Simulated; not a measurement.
# F12Y4, revPBE: a self-consistent calculation at fixed positions

Program: an electronic-structure code (development build), plane waves with its own PAW datasets. The cell is a known structure type with other elements put in, at an estimated volume. It was generated, and needn't be a real material.

## Input

Lengths are in Å, energies in eV and positions fractional. Keys for the starting density, mixing and convergence are left out.

```yaml
crystal:
  lattice:
    - [6.457974, 0.0, 0.0]
    - [0.0, 6.89029, 0.0]
    - [0.0, 0.0, 4.346961]
  atoms:
    - { symbol: F, position: [0.522, 0.25, 0.584] }
    - { symbol: F, position: [0.978, 0.75, 0.084] }
    - { symbol: F, position: [0.022, 0.25, 0.916] }
    - { symbol: F, position: [0.478, 0.75, 0.416] }
    - { symbol: "Y", position: [0.368, 0.25, 0.061] }
    - { symbol: "Y", position: [0.132, 0.75, 0.561] }
    - { symbol: "Y", position: [0.868, 0.25, 0.439] }
    - { symbol: "Y", position: [0.632, 0.75, 0.939] }
    - { symbol: F, position: [0.165, 0.066, 0.384] }
    - { symbol: F, position: [0.335, 0.934, 0.884] }
    - { symbol: F, position: [0.665, 0.434, 0.116] }
    - { symbol: F, position: [0.835, 0.566, 0.616] }
    - { symbol: F, position: [0.835, 0.934, 0.616] }
    - { symbol: F, position: [0.665, 0.066, 0.116] }
    - { symbol: F, position: [0.335, 0.566, 0.884] }
    - { symbol: F, position: [0.165, 0.434, 0.384] }
kpoints:
  mp_grid: { grid: [3, 3, 4], shift: [0.0, 0.0, 0.5] }
magnetization:
  spin_polarized: false
scf:
  occupations: { method: fermi_dirac, width: 0.0145 }
  lower_state_search: "off"
hamiltonian:
  pseudopotentials: { kind: paw }
  xc: revpbe
basis:
  ecutwfc: 420
```

## Result

- Free energy: -25163.9101 eV per cell, -1572.7444 eV per atom (its zero depends on the PAW datasets)
- Energy extrapolated to zero smearing: -25163.9101 eV per cell
- Valence electrons: 128
- k-points at the start of the run: 8
- Spin: not polarised

Electrons near each atom are the smooth valence density's integral over a sphere (radii in Å: F 0.96, Y 1.40). The spheres may overlap, only waves up to 11 Å⁻¹ are summed, and the values aren't ionic charges.

| Atom | Electrons |
|---|---|
| F 1 | 6.75 |
| F 2 | 6.75 |
| F 3 | 6.75 |
| F 4 | 6.75 |
| Y 5 | 8.82 |
| Y 6 | 8.82 |
| Y 7 | 8.82 |
| Y 8 | 8.82 |
| F 9 | 6.77 |
| F 10 | 6.77 |
| F 11 | 6.77 |
| F 12 | 6.77 |
| F 13 | 6.77 |
| F 14 | 6.77 |
| F 15 | 6.77 |
| F 16 | 6.77 |

Long-wave Fourier components of the smooth valence density, as its integral over the cell times exp(-iG·r), in electrons:

| h k l | d, Å | Re | Im |
|---|---|---|---|
| 0 1 1 | 3.676 | -10.3 | 0.00 |
| 0 1 -1 | 3.676 | 10.3 | 0.00 |
| 1 0 1 | 3.606 | -13.3 | 0.00 |
| 1 0 -1 | 3.606 | -13.3 | 0.00 |
| 0 2 0 | 3.445 | -15.6 | 0.00 |
| 2 0 0 | 3.229 | -1.90 | 0.00 |
| 1 1 1 | 3.195 | -6.18 | 0.00 |
| 1 1 -1 | 3.195 | -6.18 | 0.00 |
| 1 -1 1 | 3.195 | 6.18 | 0.00 |
| 1 -1 -1 | 3.195 | 6.18 | 0.00 |
| 2 1 0 | 2.924 | -1.17 | 0.00 |
| 2 -1 0 | 2.924 | 1.17 | 0.00 |
| 2 0 1 | 2.592 | -14.4 | 0.00 |
| 2 0 -1 | 2.592 | 14.4 | 0.00 |

This state isn't known to be the ground state.
